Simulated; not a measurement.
# Pt10Li2Mn2, r2SCAN: a self-consistent calculation at fixed positions

Program: an electronic-structure code (development build), plane waves with its own PAW datasets. The cell is a slab in vacuum. It was generated, and needn't be a real material.

## Input

Lengths are in Å, energies in eV and positions fractional. Keys for the starting density, mixing and convergence are left out.

```yaml
crystal:
  lattice:
    - [7.691866, 0.0, 0.0]
    - [-1.803408, 4.955524, 0.0]
    - [0.0, 0.0, 21.3277111]
  atoms:
    - { symbol: Pt, position: [0.349553, 0.744824, 0.45257697] }
    - { symbol: Pt, position: [0.473144, 0.311411, 0.56660265] }
    - { symbol: Pt, position: [0.3538, 0.266048, 0.45115394] }
    - { symbol: Pt, position: [0.481793, 0.825992, 0.56778221] }
    - { symbol: Pt, position: [0.728046, 0.905664, 0.39854253] }
    - { symbol: Pt, position: [0.871086, 0.51472, 0.51743118] }
    - { symbol: Pt, position: [0.73606, 0.435766, 0.39873524] }
    - { symbol: Pt, position: [0.850755, 0.992894, 0.51421412] }
    - { symbol: Pt, position: [0.058551, 0.850322, 0.42493739] }
    - { symbol: Pt, position: [0.176596, 0.405416, 0.54177757] }
    - { symbol: Li, position: [0.620004, 0.645356, 0.48747636] }
    - { symbol: Li, position: [0.74945, 0.184622, 0.60145747] }
    - { symbol: Mn, position: [0.052048, 0.351936, 0.42175256] }
    - { symbol: Mn, position: [0.179486, 0.900532, 0.54468466] }
kpoints:
  mp_grid: { grid: [3, 4, 1], shift: [0.0, 0.5, 0.0] }
magnetization:
  spin_polarized: false
scf:
  occupations: { method: fermi_dirac }
  lower_state_search: "off"
hamiltonian:
  pseudopotentials: { kind: paw }
  xc: r2scan
efield:
  axis: 3
  dipole_correction: true
basis:
  ecutwfc: 500
```

## Result

- Free energy: -133576.1123 eV per cell, -9541.1509 eV per atom (its zero depends on the PAW datasets)
- Energy extrapolated to zero smearing: -133575.7554 eV per cell
- Valence electrons: 216
- k-points at the start of the run: 6
- Spin: not polarised

Electrons near each atom are the smooth valence density's integral over a sphere (radii in Å: Pt 1.40, Li 1.40, Mn 1.40). The spheres may overlap, only waves up to 11 Å⁻¹ are summed, and the values aren't ionic charges.

| Atom | Electrons |
|---|---|
| Pt 1 | 17.16 |
| Pt 2 | 17.10 |
| Pt 3 | 17.13 |
| Pt 4 | 17.10 |
| Pt 5 | 16.98 |
| Pt 6 | 17.12 |
| Pt 7 | 16.94 |
| Pt 8 | 17.13 |
| Pt 9 | 17.12 |
| Pt 10 | 17.18 |
| Li 11 | 4.60 |
| Li 12 | 3.18 |
| Mn 13 | 14.42 |
| Mn 14 | 14.53 |

Long-wave Fourier components of the smooth valence density, as its integral over the cell times exp(-iG·r), in electrons:

| h k l | d, Å | Re | Im |
|---|---|---|---|
| 0 0 1 | 21.328 | -196 | -18.5 |
| 0 0 2 | 10.664 | 144 | 27.3 |
| 1 0 0 | 7.228 | 4.97 | -6.43 |
| 0 0 3 | 7.109 | -76.6 | -21.8 |
| 1 0 1 | 6.846 | 6.30 | -2.99 |
| 1 0 -1 | 6.846 | -17.6 | 22.1 |
| 1 0 2 | 5.983 | -9.96 | 4.35 |
| 1 0 -2 | 5.983 | 24.7 | -37.3 |
| 0 0 4 | 5.332 | 13.9 | 4.29 |
| 1 0 3 | 5.069 | 3.66 | -0.59 |
| 1 0 -3 | 5.069 | -22.8 | 43.4 |
| 0 1 0 | 4.955 | -3.34 | 4.73 |
| 1 -1 0 | 4.953 | 2.24 | 1.35 |
| 0 1 1 | 4.827 | 6.51 | -2.88 |

This state isn't known to be the ground state.
